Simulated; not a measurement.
# V2Cu4Se8K2, a composed functional: a self-consistent calculation at fixed positions

Program: an electronic-structure code (development build), plane waves with its own PAW datasets. The cell matches entry 2009345 of the Crystallography Open Database, at 1.003 times its volume per atom.

## Input

Lengths are in Å, energies in eV and positions fractional. Keys for the starting density, mixing and convergence are left out.

```yaml
crystal:
  lattice:
    - [-7.588923, 0.0, 0.0]
    - [0.0, 0.0, 5.571631]
    - [0.0, 9.252413, 2.785816]
  atoms:
    - { symbol: V, position: [0.75, 0.8595, 0.781] }
    - { symbol: V, position: [0.25, 0.6405, 0.219] }
    - { symbol: Cu, position: [0.75, 0.35993, 0.78214] }
    - { symbol: Cu, position: [0.25, 0.14207, 0.21786] }
    - { symbol: Cu, position: [0.5, 0.72943, 0.0] }
    - { symbol: Cu, position: [0.0, 0.72943, 0.0] }
    - { symbol: Se, position: [0.75, 0.99906, 0.99034] }
    - { symbol: Se, position: [0.25, 0.9894, 0.00966] }
    - { symbol: Se, position: [0.49807, 0.62325, 0.77642] }
    - { symbol: Se, position: [0.50193, 0.39967, 0.22358] }
    - { symbol: Se, position: [0.00193, 0.62325, 0.77642] }
    - { symbol: Se, position: [0.99807, 0.39967, 0.22358] }
    - { symbol: Se, position: [0.75, 0.19442, 0.57836] }
    - { symbol: Se, position: [0.25, 0.77278, 0.42164] }
    - { symbol: K, position: [0.75, 0.80635, 0.3683] }
    - { symbol: K, position: [0.25, 0.17465, 0.6317] }
kpoints:
  mp_grid: { grid: [3, 4, 2], shift: [0.5, 0.0, 0.5] }
magnetization:
  spin_polarized: false
scf:
  occupations: { method: gaussian, width: 0.0191 }
  lower_state_search: "off"
hamiltonian:
  pseudopotentials: { kind: paw }
  xc: { exchange: { b88: 0.35, rpbe: 0.65 }, correlation: pbe }
basis:
  ecutwfc: 420
```

## Result

- Free energy: -79271.9512 eV per cell, -4954.4970 eV per atom (its zero depends on the PAW datasets)
- Energy extrapolated to zero smearing: -79271.9512 eV per cell
- Valence electrons: 248
- k-points at the start of the run: 8
- Spin: not polarised

Electrons near each atom are the smooth valence density's integral over a sphere (radii in Å: V 1.40, Cu 1.40, Se 1.40, K 1.40). The spheres may overlap, only waves up to 11 Å⁻¹ are summed, and the values aren't ionic charges.

| Atom | Electrons |
|---|---|
| V 1 | 12.53 |
| V 2 | 12.53 |
| Cu 3 | 18.74 |
| Cu 4 | 18.74 |
| Cu 5 | 18.74 |
| Cu 6 | 18.74 |
| Se 7 | 15.20 |
| Se 8 | 15.20 |
| Se 9 | 15.15 |
| Se 10 | 15.15 |
| Se 11 | 15.15 |
| Se 12 | 15.15 |
| Se 13 | 15.14 |
| Se 14 | 15.14 |
| K 15 | 7.80 |
| K 16 | 7.80 |

Long-wave Fourier components of the smooth valence density, as its integral over the cell times exp(-iG·r), in electrons:

| h k l | d, Å | Re | Im |
|---|---|---|---|
| 0 0 1 | 9.252 | 51.4 | 0.00 |
| 1 0 1 | 5.868 | -60.3 | 0.00 |
| 1 0 -1 | 5.868 | 60.3 | 0.00 |
| 0 1 0 | 5.335 | -6.85 | 29.6 |
| 0 1 1 | 5.335 | -6.85 | 29.6 |
| 0 0 2 | 4.626 | -27.0 | 0.00 |
| 1 1 0 | 4.364 | 14.6 | -5.99 |
| 1 -1 0 | 4.364 | -14.6 | -5.99 |
| 1 1 1 | 4.364 | -14.6 | 5.99 |
| 1 -1 -1 | 4.364 | 14.6 | 5.99 |
| 0 1 2 | 4.135 | 18.5 | 34.4 |
| 0 1 -1 | 4.135 | 18.5 | 34.4 |
| 1 0 2 | 3.950 | -14.1 | 0.00 |
| 1 0 -2 | 3.950 | 14.1 | 0.00 |

This state isn't known to be the ground state.
